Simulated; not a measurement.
# I6Cs2Ge2, PBE: a self-consistent calculation at fixed positions

Program: an electronic-structure code (development build), plane waves with its own PAW datasets. The cell is strained, with displaced atoms. It was generated, and needn't be a real material.

## Input

Lengths are in Å, energies in eV and positions fractional. Keys for the starting density, mixing and convergence are left out.

```yaml
crystal:
  lattice:
    - [4.155165, 7.383404, 0.055917]
    - [-3.921083, 2.353305, 3.445892]
    - [4.122704, -2.387759, 7.153532]
  atoms:
    - { symbol: I, position: [0.034386, 0.995371, 0.52289] }
    - { symbol: I, position: [0.535334, 0.974565, 0.00152] }
    - { symbol: I, position: [0.260011, 0.458731, 0.233235] }
    - { symbol: I, position: [0.751008, 0.537691, 0.734872] }
    - { symbol: I, position: [0.247577, 0.447598, 0.760306] }
    - { symbol: I, position: [0.781554, 0.532223, 0.244338] }
    - { symbol: Cs, position: [0.027252, 0.008382, 0.000568] }
    - { symbol: Cs, position: [0.482728, 0.069193, 0.516901] }
    - { symbol: Ge, position: [0.010314, 0.570307, 0.533196] }
    - { symbol: Ge, position: [0.482184, 0.507098, 0.024934] }
kpoints:
  mp_grid: { grid: [2, 3, 2], shift: [0.5, 0.0, 0.5] }
magnetization:
  spin_polarized: false
scf:
  occupations: { method: fermi_dirac }
  lower_state_search: "off"
hamiltonian:
  pseudopotentials: { kind: paw }
  xc: pbe
basis:
  ecutwfc: 420
```

## Result

- Free energy: -65016.5564 eV per cell, -6501.6556 eV per atom (its zero depends on the PAW datasets)
- Energy extrapolated to zero smearing: -65016.5562 eV per cell
- Valence electrons: 148
- k-points at the start of the run: 6
- Spin: not polarised

Electrons near each atom are the smooth valence density's integral over a sphere (radii in Å: I 1.40, Cs 1.40, Ge 1.40). The spheres may overlap, only waves up to 11 Å⁻¹ are summed, and the values aren't ionic charges.

| Atom | Electrons |
|---|---|
| I 1 | 15.18 |
| I 2 | 15.12 |
| I 3 | 15.15 |
| I 4 | 15.09 |
| I 5 | 15.12 |
| I 6 | 15.09 |
| Cs 7 | 6.68 |
| Cs 8 | 6.69 |
| Ge 9 | 12.71 |
| Ge 10 | 12.58 |

Long-wave Fourier components of the smooth valence density, as its integral over the cell times exp(-iG·r), in electrons:

| h k l | d, Å | Re | Im |
|---|---|---|---|
| 0 0 1 | 8.580 | 2.11 | 3.54 |
| 1 0 0 | 8.470 | 2.46 | -4.48 |
| 1 0 -1 | 6.036 | -40.3 | -2.29 |
| 1 0 1 | 6.019 | -39.5 | 6.26 |
| 0 1 0 | 5.714 | -38.5 | 3.38 |
| 0 1 1 | 4.889 | -2.31 | 1.00 |
| 1 1 0 | 4.796 | -14.6 | 5.63 |
| 1 -1 0 | 4.680 | 13.5 | -5.26 |
| 0 1 -1 | 4.633 | -1.78 | -3.75 |
| 0 0 2 | 4.290 | 5.07 | -17.4 |
| 1 1 1 | 4.273 | 4.56 | -3.50 |
| 2 0 0 | 4.235 | 4.38 | -4.04 |
| 1 -1 -1 | 4.197 | 4.98 | 17.9 |
| 1 1 -1 | 4.105 | 3.99 | 1.07 |

This state isn't known to be the ground state.
